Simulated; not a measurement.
# K2Br2F8, r2SCAN: a self-consistent calculation at fixed positions

Program: an electronic-structure code (development build), plane waves with its own PAW datasets. The cell is strained, with displaced atoms. It was generated, and needn't be a real material.

## Input

Lengths are in Å, energies in eV and positions fractional. Keys for the starting density, mixing and convergence are left out.

```yaml
crystal:
  lattice:
    - [-0.070283, 6.287174, -0.044532]
    - [6.149191, -0.070283, -0.032512]
    - [3.068688, 3.148488, -5.621528]
  atoms:
    - { symbol: K, position: [0.999898, 0.018246, 0.970169] }
    - { symbol: K, position: [0.502267, 0.560954, 0.997227] }
    - { symbol: Br, position: [0.782105, 0.273935, 0.458148] }
    - { symbol: Br, position: [0.244615, 0.730289, 0.510041] }
    - { symbol: F, position: [0.847952, 0.32769, 0.678551] }
    - { symbol: F, position: [0.285583, 0.505859, 0.692759] }
    - { symbol: F, position: [0.528495, 0.975643, 0.711802] }
    - { symbol: F, position: [0.978486, 0.766678, 0.730988] }
    - { symbol: F, position: [0.656389, 0.470832, 0.303584] }
    - { symbol: F, position: [0.195674, 0.696696, 0.260985] }
    - { symbol: F, position: [0.03441, 0.185447, 0.283421] }
    - { symbol: F, position: [0.47249, 0.99171, 0.313115] }
kpoints:
  mp_grid: { grid: [4, 4, 3], shift: [0.0, 0.0, 0.0] }
magnetization:
  spin_polarized: false
scf:
  occupations: { method: fermi_dirac }
  lower_state_search: "off"
hamiltonian:
  pseudopotentials: { kind: paw }
  xc: r2scan
basis:
  ecutwfc: 500
```

## Result

- Free energy: -15133.7570 eV per cell, -1261.1464 eV per atom (its zero depends on the PAW datasets)
- Energy extrapolated to zero smearing: -15133.6087 eV per cell
- Valence electrons: 88
- k-points at the start of the run: 26
- Spin: not polarised

Electrons near each atom are the smooth valence density's integral over a sphere (radii in Å: K 1.40, Br 1.40, F 0.96). The spheres may overlap, only waves up to 11 Å⁻¹ are summed, and the values aren't ionic charges.

| Atom | Electrons |
|---|---|
| K 1 | 7.80 |
| K 2 | 7.87 |
| Br 3 | 7.25 |
| Br 4 | 8.54 |
| F 5 | 6.71 |
| F 6 | 6.92 |
| F 7 | 6.74 |
| F 8 | 6.77 |
| F 9 | 6.79 |
| F 10 | 6.72 |
| F 11 | 6.74 |
| F 12 | 6.82 |

Long-wave Fourier components of the smooth valence density, as its integral over the cell times exp(-iG·r), in electrons:

| h k l | d, Å | Re | Im |
|---|---|---|---|
| 0 0 1 | 5.582 | -9.59 | 0.16 |
| 1 0 1 | 5.511 | -2.50 | 3.21 |
| 1 0 0 | 5.444 | 2.12 | -2.18 |
| 0 1 1 | 5.410 | -1.52 | 3.61 |
| 0 1 0 | 5.361 | -2.73 | 3.29 |
| 1 -1 0 | 4.446 | -12.1 | 5.10 |
| 1 1 1 | 4.346 | -9.96 | -6.33 |
| 1 -1 1 | 3.482 | 18.4 | 0.49 |
| 1 -1 -1 | 3.474 | 25.1 | 1.90 |
| 1 1 2 | 3.459 | 21.2 | -1.59 |
| 1 1 0 | 3.400 | 18.9 | -4.54 |
| 1 0 2 | 3.223 | -4.34 | 0.91 |
| 0 1 2 | 3.199 | 1.57 | 4.18 |
| 1 0 -1 | 3.182 | 3.72 | -4.16 |

This state isn't known to be the ground state.
